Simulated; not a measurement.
# MgTl, a composed functional: a self-consistent calculation at fixed positions

Program: an electronic-structure code (development build), plane waves with its own PAW datasets. The cell is disordered. It was generated, and needn't be a real material.

## Input

Lengths are in Å, energies in eV and positions fractional. Keys for the starting density, mixing and convergence are left out.

```yaml
crystal:
  lattice:
    - [4.329572, -0.794541, -0.497569]
    - [0.484875, 3.232595, -0.230987]
    - [-1.099877, -0.968813, 3.892132]
  atoms:
    - { symbol: Mg, position: [0.470664, 0.682926, 0.354814] }
    - { symbol: Tl, position: [0.896027, 0.074272, 0.097511] }
kpoints:
  mp_grid: { grid: [4, 6, 5], shift: [0.0, 0.0, 0.0] }
magnetization:
  spin_polarized: false
scf:
  occupations: { method: fermi_dirac, width: 0.0497 }
  lower_state_search: "off"
hamiltonian:
  pseudopotentials: { kind: paw }
  xc: { exchange: { pbe: 0.78, b88: 0.22 }, correlation: pbesol }
basis:
  ecutwfc: 420
```

## Result

- Free energy: -13395.6733 eV per cell, -6697.8367 eV per atom (its zero depends on the PAW datasets)
- Energy extrapolated to zero smearing: -13395.6684 eV per cell
- Valence electrons: 23
- k-points at the start of the run: 62
- Spin: not polarised

Electrons near each atom are the smooth valence density's integral over a sphere (radii in Å: Mg 1.40, Tl 1.40). The spheres may overlap, only waves up to 11 Å⁻¹ are summed, and the values aren't ionic charges.

| Atom | Electrons |
|---|---|
| Mg 1 | 8.92 |
| Tl 2 | 11.39 |

Long-wave Fourier components of the smooth valence density, as its integral over the cell times exp(-iG·r), in electrons:

| h k l | d, Å | Re | Im |
|---|---|---|---|
| 1 0 0 | 4.148 | -0.65 | 4.06 |
| 0 0 1 | 3.671 | 2.13 | -10.9 |
| 1 0 -1 | 3.404 | 7.91 | 2.48 |
| 0 1 0 | 3.054 | 3.41 | 3.30 |
| 0 1 -1 | 2.925 | 3.36 | -5.17 |
| 1 -1 0 | 2.654 | 4.15 | 11.8 |
| 1 1 -1 | 2.562 | 5.91 | 10.3 |
| 1 0 1 | 2.368 | 7.87 | 5.83 |
| 1 1 0 | 2.302 | 8.21 | -4.20 |
| 1 -1 1 | 2.250 | 7.87 | -2.54 |
| 2 0 -1 | 2.158 | -6.63 | 7.16 |
| 2 0 0 | 2.074 | 6.50 | 5.96 |
| 1 -1 -1 | 2.064 | -6.00 | 1.55 |
| 0 1 1 | 2.016 | 7.45 | -4.75 |

This state isn't known to be the ground state.
